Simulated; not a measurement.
# RhCu2, r2SCAN: a self-consistent calculation at fixed positions

Program: an electronic-structure code (development build), plane waves with its own PAW datasets. The cell is a known structure type with other elements put in, at an estimated volume. It was generated, and needn't be a real material.

## Input

Lengths are in Å, energies in eV and positions fractional. Keys for the starting density, mixing and convergence are left out.

```yaml
crystal:
  lattice:
    - [0.0, 2.663333, 2.663333]
    - [2.663333, 0.0, 2.663333]
    - [2.663333, 2.663333, 0.0]
  atoms:
    - { symbol: Rh, position: [0.0, 0.0, 0.0] }
    - { symbol: Cu, position: [0.25, 0.25, 0.25] }
    - { symbol: Cu, position: [0.75, 0.75, 0.75] }
kpoints:
  mp_grid: { grid: [6, 6, 6], shift: [0.0, 0.0, 0.0] }
magnetization:
  spin_polarized: false
scf:
  occupations: { method: fermi_dirac }
  lower_state_search: "off"
hamiltonian:
  pseudopotentials: { kind: paw }
  xc: r2scan
basis:
  ecutwfc: 500
```

## Result

- Free energy: -19675.2514 eV per cell, -6558.4171 eV per atom (its zero depends on the PAW datasets)
- Energy extrapolated to zero smearing: -19675.1896 eV per cell
- Valence electrons: 55
- k-points at the start of the run: 16
- Spin: not polarised

Electrons near each atom are the smooth valence density's integral over a sphere (radii in Å: Rh 1.40, Cu 1.40). The spheres may overlap, only waves up to 11 Å⁻¹ are summed, and the values aren't ionic charges.

| Atom | Electrons |
|---|---|
| Rh 1 | 16.81 |
| Cu 2 | 19.34 |
| Cu 3 | 19.34 |

Long-wave Fourier components of the smooth valence density, as its integral over the cell times exp(-iG·r), in electrons:

| h k l | d, Å | Re | Im |
|---|---|---|---|
| 0 0 1 | 3.075 | 10.9 | 0.00 |
| 0 1 0 | 3.075 | 10.9 | 0.00 |
| 1 0 0 | 3.075 | 10.9 | 0.00 |
| 1 1 1 | 3.075 | 10.9 | 0.00 |
| 0 1 1 | 2.663 | -17.8 | 0.00 |
| 1 0 1 | 2.663 | -17.8 | 0.00 |
| 1 1 0 | 2.663 | -17.8 | 0.00 |
| 0 1 -1 | 1.883 | 27.7 | 0.00 |
| 1 0 -1 | 1.883 | 27.7 | 0.00 |
| 1 1 2 | 1.883 | 27.7 | 0.00 |
| 1 2 1 | 1.883 | 27.7 | 0.00 |
| 1 -1 0 | 1.883 | 27.7 | 0.00 |
| 2 1 1 | 1.883 | 27.7 | 0.00 |
| 0 1 2 | 1.606 | 4.39 | 0.00 |

This state isn't known to be the ground state.
